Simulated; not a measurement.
# BiRb2NdF6, a composed functional: a self-consistent calculation at fixed positions

Program: an electronic-structure code (development build), plane waves with its own PAW datasets. The cell is a known structure type with other elements put in, at an estimated volume. It was generated, and needn't be a real material.

## Input

Lengths are in Å, energies in eV and positions fractional. Keys for the starting density, mixing and convergence are left out.

```yaml
crystal:
  lattice:
    - [0.0, 4.590917, 4.590917]
    - [4.590917, 0.0, 4.590917]
    - [4.590917, 4.590917, 0.0]
  atoms:
    - { symbol: Bi, position: [0.0, 0.0, 0.0] }
    - { symbol: Rb, position: [0.25, 0.25, 0.25] }
    - { symbol: Rb, position: [0.75, 0.75, 0.75] }
    - { symbol: Nd, position: [0.5, 0.5, 0.5] }
    - { symbol: F, position: [0.76, 0.24, 0.24] }
    - { symbol: F, position: [0.24, 0.76, 0.24] }
    - { symbol: F, position: [0.24, 0.76, 0.76] }
    - { symbol: F, position: [0.76, 0.24, 0.76] }
    - { symbol: F, position: [0.24, 0.24, 0.76] }
    - { symbol: F, position: [0.76, 0.76, 0.24] }
kpoints:
  mp_grid: { grid: [4, 4, 4], shift: [0.0, 0.0, 0.0] }
magnetization:
  spin_polarized: false
scf:
  occupations: { method: tetrahedron }
  lower_state_search: "off"
hamiltonian:
  pseudopotentials: { kind: paw }
  xc: { exchange: { rpbe: 0.83, pbe: 0.17 }, correlation: pbe }
basis:
  ecutwfc: 420
```

## Result

- Free energy: -31159.8386 eV per cell, -3115.9839 eV per atom (its zero depends on the PAW datasets)
- Valence electrons: 89
- k-points at the start of the run: 8
- Spin: not polarised

Electrons near each atom are the smooth valence density's integral over a sphere (radii in Å: Bi 1.40, Rb 1.40, Nd 1.40, F 0.96). The spheres may overlap, only waves up to 11 Å⁻¹ are summed, and the values aren't ionic charges.

| Atom | Electrons |
|---|---|
| Bi 1 | 12.90 |
| Rb 2 | 7.48 |
| Rb 3 | 7.48 |
| Nd 4 | 11.65 |
| F 5 | 6.73 |
| F 6 | 6.73 |
| F 7 | 6.73 |
| F 8 | 6.73 |
| F 9 | 6.73 |
| F 10 | 6.73 |

Long-wave Fourier components of the smooth valence density, as its integral over the cell times exp(-iG·r), in electrons:

| h k l | d, Å | Re | Im |
|---|---|---|---|
| 0 0 1 | 5.301 | 3.65 | 0.00 |
| 0 1 0 | 5.301 | 3.65 | 0.00 |
| 1 0 0 | 5.301 | 3.65 | 0.00 |
| 1 1 1 | 5.301 | 3.65 | 0.00 |
| 0 1 1 | 4.591 | 21.2 | 0.00 |
| 1 0 1 | 4.591 | 21.2 | 0.00 |
| 1 1 0 | 4.591 | 21.2 | 0.00 |
| 0 1 -1 | 3.246 | 13.7 | 0.00 |
| 1 0 -1 | 3.246 | 13.7 | 0.00 |
| 1 1 2 | 3.246 | 13.7 | 0.00 |
| 1 2 1 | 3.246 | 13.7 | 0.00 |
| 1 -1 0 | 3.246 | 13.7 | 0.00 |
| 2 1 1 | 3.246 | 13.7 | 0.00 |
| 0 1 2 | 2.768 | 0.47 | 0.00 |

A later search on this cell and these settings reached a state 20 meV per atom lower, so the state above isn't the ground state.
